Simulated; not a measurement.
# O11BPb4Te2Mg2, r2SCAN: a self-consistent calculation at fixed positions

Program: an electronic-structure code (development build), plane waves with its own PAW datasets. The cell is a crystal's, with a point defect. It was generated, and needn't be a real material.

## Input

Lengths are in Å, energies in eV and positions fractional. Keys for the starting density, mixing and convergence are left out.

```yaml
crystal:
  lattice:
    - [-3.917091, -0.014084, 3.918859]
    - [3.927692, 0.018587, 3.92946]
    - [0.032671, 7.852496, 0.004503]
  atoms:
    - { symbol: O, position: [0.262863, 0.738692, 0.500497] }
    - { symbol: O, position: [0.744536, 0.27601, 0.007271] }
    - { symbol: O, position: [0.98452, 0.981969, 0.252465] }
    - { symbol: O, position: [0.49124, 0.472439, 0.75452] }
    - { symbol: O, position: [0.255682, 0.719168, 0.000698] }
    - { symbol: O, position: [0.750371, 0.229531, 0.504324] }
    - { symbol: B, position: [0.013638, 0.010806, 0.741843] }
    - { symbol: O, position: [0.494676, 0.503324, 0.235154] }
    - { symbol: O, position: [0.261154, 0.261874, 0.000936] }
    - { symbol: O, position: [0.755313, 0.772172, 0.495284] }
    - { symbol: O, position: [0.245701, 0.212349, 0.491845] }
    - { symbol: O, position: [0.735801, 0.720335, 0.997944] }
    - { symbol: Pb, position: [0.004555, 0.483293, 0.253899] }
    - { symbol: Pb, position: [0.516536, 0.99039, 0.735662] }
    - { symbol: Pb, position: [0.994168, 0.516103, 0.751137] }
    - { symbol: Pb, position: [0.505369, 0.00626, 0.250723] }
    - { symbol: Te, position: [0.00224, 0.00202, 0.511498] }
    - { symbol: Te, position: [0.520369, 0.508037, 0.986663] }
    - { symbol: Mg, position: [0.997544, 0.019202, 0.996206] }
    - { symbol: Mg, position: [0.494573, 0.47912, 0.488748] }
kpoints:
  mp_grid: { grid: [3, 3, 3], shift: [0.5, 0.0, 0.0] }
magnetization:
  spin_polarized: false
scf:
  occupations: { method: fermi_dirac }
  lower_state_search: "off"
hamiltonian:
  pseudopotentials: { kind: paw }
  xc: r2scan
basis:
  ecutwfc: 500
```

## Result

- Free energy: -71927.9464 eV per cell, -3596.3973 eV per atom (its zero depends on the PAW datasets)
- Energy extrapolated to zero smearing: -71927.8988 eV per cell
- Valence electrons: 177
- k-points at the start of the run: 14
- Spin: not polarised

Electrons near each atom are the smooth valence density's integral over a sphere (radii in Å: O 0.95, B 1.15, Pb 1.40, Te 1.40, Mg 1.40). The spheres may overlap, only waves up to 11 Å⁻¹ are summed, and the values aren't ionic charges.

| Atom | Electrons |
|---|---|
| O 1 | 5.74 |
| O 2 | 5.91 |
| O 3 | 5.73 |
| O 4 | 5.85 |
| O 5 | 5.79 |
| O 6 | 5.84 |
| B 7 | 3.17 |
| O 8 | 5.79 |
| O 9 | 5.76 |
| O 10 | 5.81 |
| O 11 | 5.90 |
| O 12 | 6.00 |
| Pb 13 | 11.79 |
| Pb 14 | 11.85 |
| Pb 15 | 11.83 |
| Pb 16 | 11.80 |
| Te 17 | 15.81 |
| Te 18 | 16.40 |
| Mg 19 | 9.86 |
| Mg 20 | 9.96 |

Long-wave Fourier components of the smooth valence density, as its integral over the cell times exp(-iG·r), in electrons:

| h k l | d, Å | Re | Im |
|---|---|---|---|
| 0 0 1 | 7.852 | -0.85 | -1.94 |
| 0 1 0 | 5.556 | -3.97 | -1.84 |
| 1 0 0 | 5.541 | -4.34 | 2.70 |
| 0 1 1 | 4.550 | -16.4 | -2.03 |
| 1 0 -1 | 4.538 | -7.62 | 4.24 |
| 0 1 -1 | 4.521 | -12.9 | 2.92 |
| 1 0 1 | 4.516 | -9.23 | -0.47 |
| 0 0 2 | 3.926 | 24.2 | 0.14 |
| 1 1 0 | 3.924 | 18.0 | 0.80 |
| 1 -1 0 | 3.922 | 18.4 | 1.05 |
| 1 -1 -1 | 3.521 | 0.01 | 1.61 |
| 1 1 1 | 3.512 | 0.65 | -5.82 |
| 1 1 -1 | 3.509 | 1.67 | -2.61 |
| 1 -1 1 | 3.497 | 3.09 | -2.34 |

This state isn't known to be the ground state.
